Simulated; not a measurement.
# Li6La2Bi4, LDA: a self-consistent calculation at fixed positions

Program: an electronic-structure code (development build), plane waves with its own PAW datasets. The cell is a slab in vacuum. It was generated, and needn't be a real material.

## Input

Lengths are in Å, energies in eV and positions fractional. Keys for the starting density, mixing and convergence are left out.

```yaml
crystal:
  lattice:
    - [4.737495, 0.0, 0.0]
    - [0.23441, -7.572392, 0.0]
    - [0.0, 0.0, 16.546914]
  atoms:
    - { symbol: Li, position: [0.077869, 0.633753, 0.125704] }
    - { symbol: Li, position: [0.533231, 0.639541, 0.362988] }
    - { symbol: Li, position: [0.591555, 0.355922, 0.037238] }
    - { symbol: Li, position: [0.064321, 0.352093, 0.285851] }
    - { symbol: Li, position: [0.578651, 0.494245, 0.214868] }
    - { symbol: Li, position: [0.03329, 0.511182, 0.448017] }
    - { symbol: La, position: [0.591905, 0.980097, 0.197229] }
    - { symbol: La, position: [0.033862, 0.983039, 0.443003] }
    - { symbol: Bi, position: [0.08086, 0.241908, 0.116312] }
    - { symbol: Bi, position: [0.562099, 0.237395, 0.372645] }
    - { symbol: Bi, position: [0.568082, 0.739641, 0.041977] }
    - { symbol: Bi, position: [0.085745, 0.745502, 0.287083] }
kpoints:
  mp_grid: { grid: [4, 3, 1], shift: [0.0, 0.0, 0.0] }
magnetization:
  spin_polarized: false
scf:
  occupations: { method: gaussian, width: 0.0406 }
  lower_state_search: "off"
hamiltonian:
  pseudopotentials: { kind: paw }
  xc: lda
basis:
  ecutwfc: 420
```

## Result

- Free energy: -61709.1646 eV per cell, -5142.4304 eV per atom (its zero depends on the PAW datasets)
- Energy extrapolated to zero smearing: -61709.1615 eV per cell
- Valence electrons: 100
- k-points at the start of the run: 7
- Spin: not polarised

Electrons near each atom are the smooth valence density's integral over a sphere (radii in Å: Li 1.40, La 1.40, Bi 1.40). The spheres may overlap, only waves up to 11 Å⁻¹ are summed, and the values aren't ionic charges.

| Atom | Electrons |
|---|---|
| Li 1 | 2.68 |
| Li 2 | 2.70 |
| Li 3 | 2.52 |
| Li 4 | 2.66 |
| Li 5 | 2.50 |
| Li 6 | 2.37 |
| La 7 | 8.18 |
| La 8 | 8.17 |
| Bi 9 | 12.95 |
| Bi 10 | 12.99 |
| Bi 11 | 12.88 |
| Bi 12 | 13.07 |

Long-wave Fourier components of the smooth valence density, as its integral over the cell times exp(-iG·r), in electrons:

| h k l | d, Å | Re | Im |
|---|---|---|---|
| 0 0 1 | 16.547 | 5.41 | -63.7 |
| 0 0 2 | 8.274 | -0.49 | 0.25 |
| 0 1 0 | 7.572 | 6.41 | 2.13 |
| 0 1 1 | 6.886 | -5.96 | 2.73 |
| 0 1 -1 | 6.886 | -5.32 | 11.0 |
| 0 1 2 | 5.586 | 0.34 | -0.68 |
| 0 1 -2 | 5.586 | -0.64 | -2.20 |
| 0 0 3 | 5.516 | 9.03 | -23.2 |
| 1 0 0 | 4.735 | -0.13 | 0.35 |
| 1 0 1 | 4.553 | -9.23 | -0.75 |
| 1 0 -1 | 4.553 | -5.07 | 5.13 |
| 0 1 3 | 4.458 | -22.6 | 8.54 |
| 0 1 -3 | 4.458 | 6.01 | 11.3 |
| 0 0 4 | 4.137 | -7.05 | -8.56 |

This state isn't known to be the ground state.
